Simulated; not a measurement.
# Rb2Mg2F8, PBE: a self-consistent calculation at fixed positions

Program: an electronic-structure code (development build), plane waves with its own PAW datasets. The cell is a known structure type with other elements put in, then strained and with its atoms displaced. It was generated, and needn't be a real material.

## Input

Lengths are in Å, energies in eV and positions fractional. Keys for the starting density, mixing and convergence are left out.

```yaml
crystal:
  lattice:
    - [4.307646, 0.018748, 0.013939]
    - [2.120861, -7.501575, 0.027149]
    - [-0.019662, 0.016191, -6.01297]
  atoms:
    - { symbol: Rb, position: [0.854019, 0.299676, 0.484161] }
    - { symbol: Rb, position: [0.13837, 0.70368, 0.955162] }
    - { symbol: Mg, position: [0.421754, 0.167532, 0.012333] }
    - { symbol: Mg, position: [0.578565, 0.821028, 0.500222] }
    - { symbol: F, position: [0.310914, 0.385272, 0.198158] }
    - { symbol: F, position: [0.679174, 0.612622, 0.686677] }
    - { symbol: F, position: [0.328941, 0.34148, 0.746136] }
    - { symbol: F, position: [0.661481, 0.65835, 0.236376] }
    - { symbol: F, position: [0.466204, 0.051156, 0.305084] }
    - { symbol: F, position: [0.524252, 0.936211, 0.79632] }
    - { symbol: F, position: [0.951533, 0.161557, 0.005162] }
    - { symbol: F, position: [0.099719, 0.828939, 0.49964] }
kpoints:
  mp_grid: { grid: [4, 3, 3], shift: [0.5, 0.0, 0.0] }
magnetization:
  spin_polarized: false
scf:
  occupations: { method: fermi_dirac }
  lower_state_search: "off"
hamiltonian:
  pseudopotentials: { kind: paw }
  xc: pbe
basis:
  ecutwfc: 420
```

## Result

- Free energy: -16857.9645 eV per cell, -1404.8304 eV per atom (its zero depends on the PAW datasets)
- Energy extrapolated to zero smearing: -16857.7024 eV per cell
- Valence electrons: 94
- k-points at the start of the run: 18
- Spin: not polarised

Electrons near each atom are the smooth valence density's integral over a sphere (radii in Å: Rb 1.40, Mg 1.40, F 0.96). The spheres may overlap, only waves up to 11 Å⁻¹ are summed, and the values aren't ionic charges.

| Atom | Electrons |
|---|---|
| Rb 1 | 7.49 |
| Rb 2 | 7.47 |
| Mg 3 | 9.44 |
| Mg 4 | 9.63 |
| F 5 | 6.59 |
| F 6 | 6.62 |
| F 7 | 6.59 |
| F 8 | 6.59 |
| F 9 | 6.68 |
| F 10 | 6.67 |
| F 11 | 6.63 |
| F 12 | 6.62 |

Long-wave Fourier components of the smooth valence density, as its integral over the cell times exp(-iG·r), in electrons:

| h k l | d, Å | Re | Im |
|---|---|---|---|
| 0 1 0 | 7.511 | 5.68 | 1.00 |
| 0 0 1 | 6.013 | -0.68 | 0.34 |
| 0 1 -1 | 4.706 | 5.23 | -14.1 |
| 0 1 1 | 4.681 | -3.66 | -15.6 |
| 1 0 0 | 4.150 | -19.2 | -2.35 |
| 1 1 0 | 4.131 | -17.8 | -2.95 |
| 0 2 0 | 3.755 | -17.7 | -0.07 |
| 1 0 -1 | 3.423 | 2.06 | -12.6 |
| 1 1 -1 | 3.417 | -1.82 | 11.7 |
| 1 0 1 | 3.408 | 0.58 | -11.0 |
| 1 1 1 | 3.393 | -0.47 | 13.5 |
| 1 -1 0 | 3.280 | 4.11 | 0.25 |
| 1 2 0 | 3.251 | 3.44 | -0.15 |
| 0 2 -1 | 3.193 | 7.51 | -20.2 |

This state isn't known to be the ground state.
